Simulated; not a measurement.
# In2Na2As4K4, r2SCAN: a self-consistent calculation at fixed positions

Program: an electronic-structure code (development build), plane waves with its own PAW datasets. The cell is disordered. It was generated, and needn't be a real material.

## Input

Lengths are in Å, energies in eV and positions fractional. Keys for the starting density, mixing and convergence are left out.

```yaml
crystal:
  lattice:
    - [7.270738, 0.519622, 1.627661]
    - [-1.095545, 3.491699, 5.413265]
    - [0.953282, -6.881689, 2.474986]
  atoms:
    - { symbol: In, position: [0.880174, 0.709025, 0.030591] }
    - { symbol: In, position: [0.317575, 0.274381, 0.607621] }
    - { symbol: Na, position: [0.640048, 0.466162, 0.761902] }
    - { symbol: Na, position: [0.655723, 0.515716, 0.351989] }
    - { symbol: As, position: [0.184635, 0.92105, 0.077035] }
    - { symbol: As, position: [0.976659, 0.239754, 0.305586] }
    - { symbol: As, position: [0.516617, 0.814636, 0.173597] }
    - { symbol: As, position: [0.682187, 0.110075, 0.444765] }
    - { symbol: K, position: [0.526056, 0.976387, 0.816904] }
    - { symbol: K, position: [0.948357, 0.155282, 0.87115] }
    - { symbol: K, position: [0.274026, 0.455576, 0.06283] }
    - { symbol: K, position: [0.223049, 0.772667, 0.514] }
kpoints:
  mp_grid: { grid: [3, 3, 3], shift: [0.5, 0.5, 0.5] }
magnetization:
  spin_polarized: false
scf:
  occupations: { method: cold, width: 0.0123 }
  lower_state_search: "off"
hamiltonian:
  pseudopotentials: { kind: paw }
  xc: r2scan
basis:
  ecutwfc: 500
```

## Result

- Free energy: -39829.2228 eV per cell, -3319.1019 eV per atom (its zero depends on the PAW datasets)
- Energy extrapolated to zero smearing: -39829.2226 eV per cell
- Valence electrons: 140
- k-points at the start of the run: 14
- Spin: not polarised

Electrons near each atom are the smooth valence density's integral over a sphere (radii in Å: In 1.40, Na 1.40, As 1.40, K 1.40). The spheres may overlap, only waves up to 11 Å⁻¹ are summed, and the values aren't ionic charges.

| Atom | Electrons |
|---|---|
| In 1 | 11.44 |
| In 2 | 11.43 |
| Na 3 | 8.35 |
| Na 4 | 8.33 |
| As 5 | 14.02 |
| As 6 | 13.92 |
| As 7 | 13.98 |
| As 8 | 13.95 |
| K 9 | 7.93 |
| K 10 | 7.91 |
| K 11 | 7.92 |
| K 12 | 7.86 |

Long-wave Fourier components of the smooth valence density, as the integral over the cell of the density times exp(-iG·r), in electrons:

| h k l | d, Å | Re | Im |
|---|---|---|---|
| 1 0 0 | 7.371 | -6.68 | 2.22 |
| 0 0 1 | 7.072 | 6.91 | -19.3 |
| 0 1 0 | 6.314 | 13.4 | -4.13 |
| 1 0 1 | 5.541 | 15.9 | -16.0 |
| 0 1 -1 | 5.441 | -7.61 | 32.9 |
| 1 1 0 | 5.025 | 6.71 | -16.9 |
| 1 0 -1 | 4.755 | 8.41 | -0.40 |
| 1 -1 0 | 4.594 | -2.46 | 5.76 |
| 1 -1 1 | 4.461 | 26.4 | 1.63 |
| 1 1 -1 | 4.298 | 10.1 | -6.63 |
| 0 1 1 | 4.212 | 14.0 | 22.6 |
| 1 1 1 | 3.920 | -25.0 | -15.0 |
| 2 0 0 | 3.686 | -3.42 | -12.6 |
| 0 0 2 | 3.536 | 6.36 | -2.96 |

This state isn't known to be the ground state.
